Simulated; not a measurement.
# Co5Y, r2SCAN: a self-consistent calculation at fixed positions

Program: an electronic-structure code (development build), plane waves with its own PAW datasets. The cell is strained, with displaced atoms. It was generated, and needn't be a real material.

## Input

Lengths are in Å, energies in eV and positions fractional. Keys for the starting density, mixing and convergence are left out.

```yaml
crystal:
  lattice:
    - [4.831238, -0.009536, -0.168436]
    - [-2.423878, 4.28173, 0.166317]
    - [-0.135512, 0.07627, 3.894794]
  atoms:
    - { symbol: Co, position: [0.350362, 0.656924, 0.950996] }
    - { symbol: Co, position: [0.680608, 0.360007, 0.9948] }
    - { symbol: "Y", position: [0.042395, 0.020473, 0.013493] }
    - { symbol: Co, position: [0.482411, 0.985428, 0.476634] }
    - { symbol: Co, position: [0.505518, 0.552529, 0.511302] }
    - { symbol: Co, position: [0.002797, 0.493721, 0.464458] }
kpoints:
  mp_grid: { grid: [4, 4, 5], shift: [0.0, 0.5, 0.0] }
magnetization:
  spin_polarized: false
scf:
  occupations: { method: fermi_dirac }
  lower_state_search: "off"
hamiltonian:
  pseudopotentials: { kind: paw }
  xc: r2scan
basis:
  ecutwfc: 500
```

## Result

- Free energy: -29515.2439 eV per cell, -4919.2073 eV per atom (its zero depends on the PAW datasets)
- Energy extrapolated to zero smearing: -29515.0540 eV per cell
- Valence electrons: 96
- k-points at the start of the run: 40
- Spin: not polarised

Electrons near each atom are the smooth valence density's integral over a sphere (radii in Å: Co 1.39, Y 1.40). The spheres may overlap, only waves up to 11 Å⁻¹ are summed, and the values aren't ionic charges.

| Atom | Electrons |
|---|---|
| Co 1 | 17.26 |
| Co 2 | 16.98 |
| Y 3 | 9.00 |
| Co 4 | 17.08 |
| Co 5 | 17.28 |
| Co 6 | 17.11 |

Long-wave Fourier components of the smooth valence density, as its integral over the cell times exp(-iG·r), in electrons:

| h k l | d, Å | Re | Im |
|---|---|---|---|
| 0 1 0 | 4.274 | -23.8 | 5.45 |
| 1 -1 0 | 4.204 | -19.1 | 4.25 |
| 1 0 0 | 4.197 | -22.0 | -1.85 |
| 0 0 1 | 3.885 | -7.39 | -0.03 |
| 1 -1 -1 | 2.974 | 11.7 | -8.51 |
| 0 1 1 | 2.932 | -0.97 | -7.74 |
| 1 0 -1 | 2.912 | 2.82 | 6.17 |
| 0 1 -1 | 2.821 | 5.04 | -2.31 |
| 1 0 1 | 2.794 | 7.11 | -3.00 |
| 1 -1 1 | 2.747 | 4.36 | -1.32 |
| 1 -2 0 | 2.455 | 16.6 | -6.66 |
| 1 1 0 | 2.451 | 13.9 | -11.3 |
| 2 -1 0 | 2.411 | 14.5 | -5.25 |
| 1 -2 -1 | 2.143 | 29.8 | 4.68 |

This state isn't known to be the ground state.
